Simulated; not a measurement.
# CrTi2S4, PBE: a self-consistent calculation at fixed positions

Program: an electronic-structure code (development build), plane waves with its own PAW datasets. The cell is a known structure type with other elements put in, at an estimated volume. It was generated, and needn't be a real material.

## Input

Lengths are in Å, energies in eV and positions fractional. Keys for the starting density, mixing and convergence are left out.

```yaml
crystal:
  lattice:
    - [0.0, 3.48521, 0.0]
    - [6.053259, 0.0, 0.0]
    - [-2.922613, 1.742605, -5.675246]
  atoms:
    - { symbol: Cr, position: [0.5, 0.5, 0.0], spin: 3, spin_axis: [-0.35903, 0.62052, -0.69718] }
    - { symbol: Ti, position: [0.242, 0.7673, 0.516], spin: 1, spin_axis: [0.44465, 0.23824, 0.86344] }
    - { symbol: Ti, position: [0.758, 0.2327, 0.484], spin: 1, spin_axis: [-0.35903, 0.62052, -0.69718] }
    - { symbol: S, position: [0.87, 0.478, 0.26] }
    - { symbol: S, position: [0.13, 0.522, 0.74] }
    - { symbol: S, position: [0.381, 0.942, 0.238] }
    - { symbol: S, position: [0.619, 0.058, 0.762] }
kpoints:
  mp_grid: { grid: [5, 4, 3], shift: [0.5, 0.0, 0.0] }
magnetization:
  noncollinear: true
  spin_orbit: false
scf:
  occupations: { method: gaussian, width: 0.0556 }
hamiltonian:
  pseudopotentials: { kind: paw }
  xc: pbe
basis:
  ecutwfc: 420
```

## Result

- Free energy: -11993.7392 eV per cell, -1713.3913 eV per atom (its zero depends on the PAW datasets)
- Energy extrapolated to zero smearing: -11993.7355 eV per cell
- Valence electrons: 62
- k-points at the start of the run: 31
- Spin: spinor wavefunctions
- Total spin moment of the cell: about (-1.1, 1.9, -2.1) μB

Electrons near each atom are the smooth valence density's integral over a sphere (radii in Å: Cr 1.40, Ti 1.40, S 1.32). The spheres may overlap, only waves up to 11 Å⁻¹ are summed, and the values aren't ionic charges. The spin moments are the program's own, under a smooth weight round each atom that overlaps its neighbours', so an atom can show some of a neighbour's spin and they needn't add up to the total.

| Atom | Electrons | Spin moment (x, y, z), μB |
|---|---|---|
| Cr 1 | 13.44 | -0.92, 1.61, -1.78 |
| Ti 2 | 11.04 | -0.02, 0.03, -0.03 |
| Ti 3 | 11.04 | -0.02, 0.03, -0.03 |
| S 4 | 5.52 | -0.01, 0.02, -0.02 |
| S 5 | 5.52 | -0.01, 0.02, -0.02 |
| S 6 | 5.47 | -0.01, 0.01, -0.01 |
| S 7 | 5.47 | -0.01, 0.01, -0.01 |

Long-wave Fourier components of the smooth valence density, as its integral over the cell times exp(-iG·r), in electrons:

| h k l | d, Å | Re | Im |
|---|---|---|---|
| 0 0 1 | 5.675 | -7.76 | 0.00 |
| 0 1 0 | 5.382 | -10.3 | 0.00 |
| 0 1 -1 | 5.300 | -13.0 | 0.00 |
| 1 0 0 | 3.332 | -9.48 | 0.00 |
| 1 0 1 | 3.332 | -9.48 | 0.00 |
| 0 1 1 | 3.235 | -10.9 | 0.00 |
| 0 1 -2 | 3.182 | -11.1 | 0.00 |
| 0 2 -1 | 3.026 | 18.9 | 0.00 |
| 1 1 0 | 3.020 | 18.6 | 0.00 |
| 1 -1 1 | 3.020 | 18.6 | 0.00 |
| 0 0 2 | 2.838 | 13.1 | 0.00 |
| 0 2 0 | 2.691 | 3.05 | 0.00 |
| 1 1 1 | 2.676 | -11.5 | 0.00 |
| 1 -1 0 | 2.676 | -11.5 | 0.00 |

This state isn't known to be the ground state.
